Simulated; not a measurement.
# PdSiMn, a composed functional +U: a self-consistent calculation at fixed positions

Program: an electronic-structure code (development build), plane waves with its own PAW datasets. The cell is a known structure type with other elements put in, at an estimated volume. It was generated, and needn't be a real material.

## Input

Lengths are in Å, energies in eV and positions fractional. Keys for the starting density, mixing and convergence are left out.

```yaml
crystal:
  lattice:
    - [0.0, 2.900663, 2.900663]
    - [2.900663, 0.0, 2.900663]
    - [2.900663, 2.900663, 0.0]
  atoms:
    - { symbol: Pd, position: [0.5, 0.5, 0.5] }
    - { symbol: Si, position: [0.0, 0.0, 0.0] }
    - { symbol: Mn, position: [0.25, 0.25, 0.25] }
kpoints:
  mp_grid: { grid: [5, 5, 5], shift: [0.0, 0.0, 0.0] }
magnetization:
  spin_polarized: false
scf:
  occupations: { method: gaussian, width: 0.1239 }
  lower_state_search: "off"
hamiltonian:
  pseudopotentials: { kind: paw }
  xc:
    exchange: { pbe: { weight: 1.0, kappa: 1.019, mu: 0.1112 } }
    correlation: lda
  hubbard:
    projectors: all-electron-ortho-atomic
    sites: [{ species: Mn, l: d, u_eff: 4.75 }]
basis:
  ecutwfc: 420
```

## Result

- Free energy: -11452.6984 eV per cell, -3817.5661 eV per atom (its zero depends on the PAW datasets)
- Energy extrapolated to zero smearing: -11452.6752 eV per cell
- Valence electrons: 37
- k-points at the start of the run: 10
- Spin: not polarised

Electrons near each atom are the smooth valence density's integral over a sphere (radii in Å: Pd 1.40, Si 1.40, Mn 1.40). The spheres may overlap, only waves up to 11 Å⁻¹ are summed, and the values aren't ionic charges.

| Atom | Electrons |
|---|---|
| Pd 1 | 17.34 |
| Si 2 | 3.29 |
| Mn 3 | 14.85 |

Eigenvalues of the Hubbard occupation matrices (for one spin):

- Mn 3 3d: 0.59 0.59 0.59 0.66 0.66

Long-wave Fourier components of the smooth valence density, as the integral over the cell of the density times exp(-iG·r), in electrons:

| h k l | d, Å | Re | Im |
|---|---|---|---|
| 0 0 1 | 3.349 | -11.2 | -11.1 |
| 0 1 0 | 3.349 | -11.2 | -11.1 |
| 1 0 0 | 3.349 | -11.2 | -11.1 |
| 1 1 1 | 3.349 | -11.2 | 11.1 |
| 0 1 1 | 2.901 | 1.99 | 0.00 |
| 1 0 1 | 2.901 | 1.99 | 0.00 |
| 1 1 0 | 2.901 | 1.99 | 0.00 |
| 0 1 -1 | 2.051 | 15.4 | 0.00 |
| 1 0 -1 | 2.051 | 15.4 | 0.00 |
| 1 1 2 | 2.051 | 15.4 | 0.00 |
| 1 -1 0 | 2.051 | 15.4 | 0.00 |
| 1 2 1 | 2.051 | 15.4 | 0.00 |
| 2 1 1 | 2.051 | 15.4 | 0.00 |
| 0 1 2 | 1.749 | -6.04 | 6.38 |

A later search on this cell and these settings reached a state 337 meV per atom lower, so the state above isn't the ground state. Spin polarisation was switched off, and a magnetic state may lie much lower.
